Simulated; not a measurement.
# Eu4Pd4Ru4, PBEsol: a self-consistent calculation at fixed positions

Program: an electronic-structure code (development build), plane waves with its own PAW datasets. The cell is a known structure type with other elements put in, at an estimated volume. It was generated, and needn't be a real material.

## Input

Lengths are in Å, energies in eV and positions fractional. Keys for the starting density, mixing and convergence are left out.

```yaml
crystal:
  lattice:
    - [6.131028, 0.0, 0.0]
    - [0.0, 6.086392, 0.0]
    - [-2.450973, 0.0, 6.959902]
  atoms:
    - { symbol: Eu, position: [0.31761, 0.13482, 0.11322] }
    - { symbol: Eu, position: [0.18239, 0.63482, 0.38678] }
    - { symbol: Eu, position: [0.68239, 0.86518, 0.88678] }
    - { symbol: Eu, position: [0.81761, 0.36518, 0.61322] }
    - { symbol: Pd, position: [0.92589, 0.10156, 0.314] }
    - { symbol: Pd, position: [0.57411, 0.60156, 0.186] }
    - { symbol: Pd, position: [0.07411, 0.89844, 0.686] }
    - { symbol: Pd, position: [0.42589, 0.39844, 0.814] }
    - { symbol: Ru, position: [0.31759, 0.13233, 0.55401] }
    - { symbol: Ru, position: [0.18241, 0.63233, 0.94599] }
    - { symbol: Ru, position: [0.68241, 0.86767, 0.44599] }
    - { symbol: Ru, position: [0.81759, 0.36767, 0.05401] }
kpoints:
  mp_grid: { grid: [3, 3, 3], shift: [0.5, 0.0, 0.5] }
magnetization:
  spin_polarized: false
scf:
  occupations: { method: fermi_dirac }
  lower_state_search: "off"
hamiltonian:
  pseudopotentials: { kind: paw }
  xc: pbesol
basis:
  ecutwfc: 420
```

## Result

- Free energy: -85523.6612 eV per cell, -7126.9718 eV per atom (its zero depends on the PAW datasets)
- Energy extrapolated to zero smearing: -85521.8552 eV per cell
- Valence electrons: 204
- k-points at the start of the run: 10
- Spin: not polarised

Electrons near each atom are the smooth valence density's integral over a sphere (radii in Å: Eu 1.40, Pd 1.40, Ru 1.40). The spheres may overlap, only waves up to 11 Å⁻¹ are summed, and the values aren't ionic charges.

| Atom | Electrons |
|---|---|
| Eu 1 | 14.69 |
| Eu 2 | 14.69 |
| Eu 3 | 14.69 |
| Eu 4 | 14.69 |
| Pd 5 | 17.52 |
| Pd 6 | 17.52 |
| Pd 7 | 17.52 |
| Pd 8 | 17.52 |
| Ru 9 | 15.13 |
| Ru 10 | 15.13 |
| Ru 11 | 15.13 |
| Ru 12 | 15.13 |

Long-wave Fourier components of the smooth valence density, as its integral over the cell times exp(-iG·r), in electrons:

| h k l | d, Å | Re | Im |
|---|---|---|---|
| 1 0 -1 | 5.420 | -27.3 | 0.00 |
| 0 1 1 | 4.582 | -25.3 | 0.00 |
| 0 1 -1 | 4.582 | -25.3 | 0.00 |
| 1 1 0 | 4.192 | 13.9 | 0.00 |
| 1 -1 0 | 4.192 | 13.9 | 0.00 |
| 1 1 -1 | 4.048 | 22.4 | 0.00 |
| 1 -1 -1 | 4.048 | -22.4 | 0.00 |
| 1 0 1 | 3.862 | -6.42 | 0.00 |
| 0 0 2 | 3.480 | 4.38 | 0.00 |
| 1 1 1 | 3.261 | -20.3 | 0.00 |
| 1 -1 1 | 3.261 | 20.3 | 0.00 |
| 1 1 -2 | 3.065 | 17.2 | 0.00 |
| 1 -1 -2 | 3.065 | 17.2 | 0.00 |
| 0 2 0 | 3.043 | 5.15 | 0.00 |

This state isn't known to be the ground state.
